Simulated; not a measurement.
# SnAsLi, a composed functional: a self-consistent calculation at fixed positions

Program: an electronic-structure code (development build), plane waves with its own PAW datasets. The cell is a known structure type with other elements put in, at an estimated volume, with no exact symmetry. It was generated, and needn't be a real material.

## Input

Lengths are in Å, energies in eV and positions fractional. Keys for the starting density, mixing and convergence are left out.

```yaml
crystal:
  lattice:
    - [0.00666238, 3.141384, 3.19419378]
    - [3.1696549, 0.012283, 3.18857315]
    - [3.16992211, 3.13603159, 0.01201579]
  atoms:
    - { symbol: Sn, position: [0.935418, 0.957896, 0.078744] }
    - { symbol: As, position: [0.784383, 0.764271, 0.736706] }
    - { symbol: Li, position: [0.423871, 0.432699, 0.619242] }
kpoints:
  mp_grid: { grid: [5, 5, 5], shift: [0.0, 0.0, 0.0] }
magnetization:
  spin_polarized: false
scf:
  occupations: { method: gaussian, width: 0.0229 }
  lower_state_search: "off"
hamiltonian:
  pseudopotentials: { kind: paw }
  xc: { exchange: r2scan, correlation: pbe }
basis:
  ecutwfc: 500
```

## Result

- Free energy: -11106.9639 eV per cell, -3702.3213 eV per atom (its zero depends on the PAW datasets)
- Energy extrapolated to zero smearing: -11106.9634 eV per cell
- Valence electrons: 32
- k-points at the start of the run: 63
- Spin: not polarised

Electrons near each atom are the smooth valence density's integral over a sphere (radii in Å: Sn 1.40, As 1.40, Li 1.40). The spheres may overlap, only waves up to 11 Å⁻¹ are summed, and the values aren't ionic charges.

| Atom | Electrons |
|---|---|
| Sn 1 | 12.33 |
| As 2 | 14.32 |
| Li 3 | 2.83 |

Long-wave Fourier components of the smooth valence density, as its integral over the cell times exp(-iG·r), in electrons:

| h k l | d, Å | Re | Im |
|---|---|---|---|
| 1 1 1 | 3.662 | 4.79 | -9.75 |
| 1 0 0 | 3.652 | 9.32 | 13.8 |
| 0 0 1 | 3.644 | 5.86 | 8.24 |
| 0 1 0 | 3.643 | 8.28 | 12.9 |
| 1 1 0 | 3.185 | -2.12 | 9.97 |
| 0 1 1 | 3.166 | -0.42 | -2.48 |
| 1 0 1 | 3.132 | -0.13 | 0.13 |
| 1 2 1 | 2.248 | 14.4 | 0.98 |
| 1 0 -1 | 2.243 | 11.9 | 3.87 |
| 2 1 1 | 2.240 | 13.5 | 0.86 |
| 1 1 2 | 2.229 | 14.9 | -3.86 |
| 0 1 -1 | 2.227 | 12.8 | 4.21 |
| 1 -1 0 | 2.224 | 15.2 | -0.06 |
| 2 2 1 | 1.921 | 6.08 | 8.32 |

This state isn't known to be the ground state.
